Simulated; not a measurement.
# Mo2Rh6, PBE: a self-consistent calculation at fixed positions

Program: an electronic-structure code (development build), plane waves with its own PAW datasets. The cell is disordered. It was generated, and needn't be a real material.

## Input

Lengths are in Å, energies in eV and positions fractional. Keys for the starting density, mixing and convergence are left out.

```yaml
crystal:
  lattice:
    - [4.597412, -0.579894, 0.643035]
    - [-0.33116, 5.709192, -0.04053]
    - [-0.210448, -0.414012, 4.839309]
  atoms:
    - { symbol: Mo, position: [0.483725, 0.76016, 0.209287] }
    - { symbol: Mo, position: [0.898641, 0.961687, 0.545908] }
    - { symbol: Rh, position: [0.493185, 0.217227, 0.641607] }
    - { symbol: Rh, position: [0.994565, 0.061602, 0.046528] }
    - { symbol: Rh, position: [0.950929, 0.591097, 0.071061] }
    - { symbol: Rh, position: [0.130935, 0.40814, 0.447227] }
    - { symbol: Rh, position: [0.323708, 0.787678, 0.7264] }
    - { symbol: Rh, position: [0.515856, 0.205659, 0.137397] }
kpoints:
  mp_grid: { grid: [4, 3, 4], shift: [0.0, 0.0, 0.0] }
magnetization:
  spin_polarized: false
scf:
  occupations: { method: fermi_dirac }
  lower_state_search: "off"
hamiltonian:
  pseudopotentials: { kind: paw }
  xc: pbe
basis:
  ecutwfc: 420
```

## Result

- Free energy: -48325.5979 eV per cell, -6040.6997 eV per atom (its zero depends on the PAW datasets)
- Energy extrapolated to zero smearing: -48325.4210 eV per cell
- Valence electrons: 130
- k-points at the start of the run: 26
- Spin: not polarised

Electrons near each atom are the smooth valence density's integral over a sphere (radii in Å: Mo 1.40, Rh 1.40). The spheres may overlap, only waves up to 11 Å⁻¹ are summed, and the values aren't ionic charges.

| Atom | Electrons |
|---|---|
| Mo 1 | 12.79 |
| Mo 2 | 12.72 |
| Rh 3 | 16.48 |
| Rh 4 | 16.58 |
| Rh 5 | 16.39 |
| Rh 6 | 16.48 |
| Rh 7 | 16.64 |
| Rh 8 | 16.59 |

Long-wave Fourier components of the smooth valence density, as its integral over the cell times exp(-iG·r), in electrons:

| h k l | d, Å | Re | Im |
|---|---|---|---|
| 0 1 0 | 5.609 | 11.4 | -5.57 |
| 0 0 1 | 4.822 | 3.34 | -7.99 |
| 1 0 0 | 4.582 | 0.61 | -11.7 |
| 1 -1 0 | 3.896 | -10.6 | -0.43 |
| 0 1 -1 | 3.794 | 7.07 | -2.53 |
| 0 1 1 | 3.533 | -0.68 | 14.6 |
| 1 0 1 | 3.482 | 14.0 | 3.31 |
| 1 1 0 | 3.280 | -1.92 | 14.9 |
| 1 -1 1 | 3.238 | 4.00 | -20.2 |
| 1 0 -1 | 3.181 | -2.43 | 14.7 |
| 1 -1 -1 | 2.858 | -7.51 | -9.16 |
| 0 2 0 | 2.805 | -12.0 | -7.58 |
| 1 1 1 | 2.741 | 3.40 | 3.75 |
| 1 1 -1 | 2.684 | 5.28 | -20.8 |

This state isn't known to be the ground state.
